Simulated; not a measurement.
# Si2UCu2, PBE: a self-consistent calculation at fixed positions

Program: an electronic-structure code (development build), plane waves with its own PAW datasets. The cell matches entry 1534211 of the Crystallography Open Database, at 1.041 times its volume per atom.

## Input

Lengths are in Å, energies in eV and positions fractional. Keys for the starting density, mixing and convergence are left out.

```yaml
crystal:
  lattice:
    - [0.0, 4.035023, 0.0]
    - [4.035023, 0.0, 0.0]
    - [2.017512, 2.017512, -5.036937]
  atoms:
    - { symbol: Si, position: [0.382, 0.382, 0.236] }
    - { symbol: Si, position: [0.618, 0.618, 0.764] }
    - { symbol: U, position: [0.0, 0.0, 0.0] }
    - { symbol: Cu, position: [0.75, 0.25, 0.5] }
    - { symbol: Cu, position: [0.25, 0.75, 0.5] }
kpoints:
  mp_grid: { grid: [5, 5, 4], shift: [0.5, 0.5, 0.0] }
magnetization:
  spin_polarized: false
scf:
  occupations: { method: fermi_dirac }
  lower_state_search: "off"
hamiltonian:
  pseudopotentials: { kind: paw }
  xc: pbe
basis:
  ecutwfc: 420
```

## Result

- Free energy: -28613.8758 eV per cell, -5722.7752 eV per atom (its zero depends on the PAW datasets)
- Energy extrapolated to zero smearing: -28613.7045 eV per cell
- Valence electrons: 60
- k-points at the start of the run: 33
- Spin: not polarised

Electrons near each atom are the smooth valence density's integral over a sphere (radii in Å: Si 1.40, U 1.40, Cu 1.40). The spheres may overlap, only waves up to 11 Å⁻¹ are summed, and the values aren't ionic charges.

| Atom | Electrons |
|---|---|
| Si 1 | 3.63 |
| Si 2 | 3.63 |
| U 3 | 10.82 |
| Cu 4 | 18.73 |
| Cu 5 | 18.73 |

Long-wave Fourier components of the smooth valence density, as the integral over the cell of the density times exp(-iG·r), in electrons:

| h k l | d, Å | Re | Im |
|---|---|---|---|
| 0 0 1 | 5.037 | -24.0 | 0.00 |
| 0 1 0 | 3.746 | 4.75 | 0.00 |
| 0 1 1 | 3.746 | 4.75 | 0.00 |
| 1 0 0 | 3.746 | 4.75 | 0.00 |
| 1 0 1 | 3.746 | 4.75 | 0.00 |
| 1 1 1 | 2.853 | -21.7 | 0.00 |
| 1 -1 0 | 2.853 | -21.7 | 0.00 |
| 0 1 2 | 2.581 | 4.83 | 0.00 |
| 0 1 -1 | 2.581 | 4.83 | 0.00 |
| 1 0 2 | 2.581 | 4.83 | 0.00 |
| 1 0 -1 | 2.581 | 4.83 | 0.00 |
| 0 0 2 | 2.518 | 29.3 | 0.00 |
| 1 1 0 | 2.483 | 30.1 | 0.00 |
| 1 1 2 | 2.483 | 30.1 | 0.00 |

This state isn't known to be the ground state.
